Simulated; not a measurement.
# Ag2HoIn, PBE with spin-orbit coupling: a self-consistent calculation at fixed positions

Program: an electronic-structure code (development build), plane waves with its own PAW datasets. The cell is a known structure type with other elements put in, at an estimated volume. It was generated, and needn't be a real material.

## Input

Lengths are in Å, energies in eV and positions fractional. Keys for the starting density, mixing and convergence are left out.

```yaml
crystal:
  lattice:
    - [0.0, 3.418961, 3.418961]
    - [3.418961, 0.0, 3.418961]
    - [3.418961, 3.418961, 0.0]
  atoms:
    - { symbol: Ag, position: [0.25, 0.25, 0.25] }
    - { symbol: Ag, position: [0.75, 0.75, 0.75] }
    - { symbol: Ho, position: [0.5, 0.5, 0.5], spin: 4, spin_axis: [-0.53053, -0.77397, -0.34571] }
    - { symbol: In, position: [0.0, 0.0, 0.0] }
kpoints:
  mp_grid: { grid: [5, 5, 5], shift: [0.0, 0.0, 0.0] }
magnetization:
  noncollinear: true
  spin_orbit: true
scf:
  occupations: { method: fermi_dirac }
hamiltonian:
  pseudopotentials: { kind: paw_fr }
  xc: pbe
basis:
  ecutwfc: 420
```

## Result

- Free energy: -32119.2628 eV per cell, -8029.8157 eV per atom (its zero depends on the PAW datasets)
- Energy extrapolated to zero smearing: -32119.1979 eV per cell
- Valence electrons: 72
- k-points at the start of the run: 63
- Spin: spinor wavefunctions
- Total spin moment of the cell: about (-3.0, -1.7, 0.1) μB

Electrons near each atom are the smooth valence density's integral over a sphere (radii in Å: Ag 1.40, Ho 1.40, In 1.40). The spheres may overlap, only waves up to 11 Å⁻¹ are summed, and the values aren't ionic charges. The spin moments are the program's own, under a smooth weight round each atom that overlaps its neighbours', so an atom can show some of a neighbour's spin and they needn't add up to the total.

| Atom | Electrons | Spin moment (x, y, z), μB |
|---|---|---|
| Ag 1 | 18.17 | 0.00, 0.00, 0.00 |
| Ag 2 | 18.17 | 0.00, 0.00, 0.00 |
| Ho 3 | 18.95 | -2.84, -1.63, 0.05 |
| In 4 | 11.54 | 0.00, 0.00, 0.00 |

Long-wave Fourier components of the smooth valence density, as its integral over the cell times exp(-iG·r), in electrons:

| h k l | d, Å | Re | Im |
|---|---|---|---|
| 0 1 0 | 3.948 | -6.54 | 0.00 |
| 1 0 0 | 3.948 | -6.54 | 0.00 |
| 0 0 1 | 3.948 | -6.54 | 0.00 |
| 1 1 1 | 3.948 | -6.54 | 0.00 |
| 0 1 1 | 3.419 | -4.46 | 0.00 |
| 1 0 1 | 3.419 | -4.46 | 0.00 |
| 1 1 0 | 3.419 | -4.46 | 0.00 |
| 0 1 -1 | 2.418 | 38.3 | 0.00 |
| 1 0 -1 | 2.418 | 38.3 | 0.00 |
| 1 -1 0 | 2.418 | 38.3 | 0.00 |
| 1 1 2 | 2.418 | 38.3 | 0.00 |
| 1 2 1 | 2.418 | 38.3 | 0.00 |
| 2 1 1 | 2.418 | 38.3 | 0.00 |
| 0 2 1 | 2.062 | -4.78 | 0.00 |

This state isn't known to be the ground state. An open f shell has many self-consistent states, and a run often ends in a higher one.
